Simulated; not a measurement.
# S4C4N4Ag4, r2SCAN: a self-consistent calculation at fixed positions

Program: an electronic-structure code (development build), plane waves with its own PAW datasets. The cell matches entry 2300528 of the Crystallography Open Database, at 0.994 times its volume per atom. It carries a charge of -1 e.

## Input

Lengths are in Å, energies in eV and positions fractional. Keys for the starting density, mixing and convergence are left out.

```yaml
crystal:
  lattice:
    - [4.074597, 0.0, 0.0]
    - [0.0, 7.028505, 0.0]
    - [0.0, 0.0, 11.19591]
  atoms:
    - { symbol: S, position: [0.0, 0.525, 0.239] }
    - { symbol: S, position: [0.5, 0.975, 0.739] }
    - { symbol: S, position: [0.0, 0.475, 0.761] }
    - { symbol: S, position: [0.5, 0.025, 0.261] }
    - { symbol: C, position: [0.0, 0.656, 0.106] }
    - { symbol: C, position: [0.5, 0.844, 0.606] }
    - { symbol: C, position: [0.0, 0.344, 0.894] }
    - { symbol: C, position: [0.5, 0.156, 0.394] }
    - { symbol: "N", position: [0.0, 0.758, 0.029] }
    - { symbol: "N", position: [0.5, 0.742, 0.529] }
    - { symbol: "N", position: [0.0, 0.242, 0.971] }
    - { symbol: "N", position: [0.5, 0.258, 0.471] }
    - { symbol: Ag, position: [0.0, 0.1718, 0.1434] }
    - { symbol: Ag, position: [0.5, 0.3282, 0.6434] }
    - { symbol: Ag, position: [0.0, 0.8282, 0.8566] }
    - { symbol: Ag, position: [0.5, 0.6718, 0.3566] }
kpoints:
  mp_grid: { grid: [5, 3, 2], shift: [0.0, 0.0, 0.0] }
magnetization:
  spin_polarized: false
scf:
  occupations: { method: cold, width: 0.039 }
  lower_state_search: "off"
hamiltonian:
  pseudopotentials: { kind: paw }
  xc: r2scan
total_charge: -1
basis:
  ecutwfc: 500
```

## Result

- Free energy: -36572.1046 eV per cell, -2285.7565 eV per atom (its zero depends on the PAW datasets)
- Energy extrapolated to zero smearing: -36572.1038 eV per cell
- Valence electrons: 137
- k-points at the start of the run: 12
- Spin: not polarised

Electrons near each atom are the smooth valence density's integral over a sphere (radii in Å: S 1.32, C 1.06, N 1.02, Ag 1.40). The spheres may overlap, only waves up to 11 Å⁻¹ are summed, and the values aren't ionic charges.

| Atom | Electrons |
|---|---|
| S 1 | 5.55 |
| S 2 | 5.55 |
| S 3 | 5.55 |
| S 4 | 5.55 |
| C 5 | 4.92 |
| C 6 | 4.92 |
| C 7 | 4.92 |
| C 8 | 4.92 |
| N 9 | 5.53 |
| N 10 | 5.53 |
| N 11 | 5.53 |
| N 12 | 5.53 |
| Ag 13 | 18.17 |
| Ag 14 | 18.17 |
| Ag 15 | 18.17 |
| Ag 16 | 18.17 |

Long-wave Fourier components of the smooth valence density, as the integral over the cell of the density times exp(-iG·r), in electrons:

| h k l | d, Å | Re | Im |
|---|---|---|---|
| 0 1 1 | 5.953 | 13.5 | 0.00 |
| 0 1 -1 | 5.953 | 13.5 | 0.00 |
| 0 0 2 | 5.598 | -14.1 | 0.00 |
| 0 1 2 | 4.379 | -37.3 | 0.00 |
| 0 1 -2 | 4.379 | 37.3 | 0.00 |
| 1 0 1 | 3.829 | 61.4 | 0.00 |
| 1 0 -1 | 3.829 | 61.4 | 0.00 |
| 1 1 0 | 3.525 | 8.80 | 0.00 |
| 1 -1 0 | 3.525 | 8.80 | 0.00 |
| 0 2 0 | 3.514 | -37.6 | 0.00 |
| 1 1 1 | 3.362 | -28.0 | 0.00 |
| 1 1 -1 | 3.362 | 28.0 | 0.00 |
| 1 -1 1 | 3.362 | 28.0 | 0.00 |
| 1 -1 -1 | 3.362 | -28.0 | 0.00 |

This state isn't known to be the ground state.
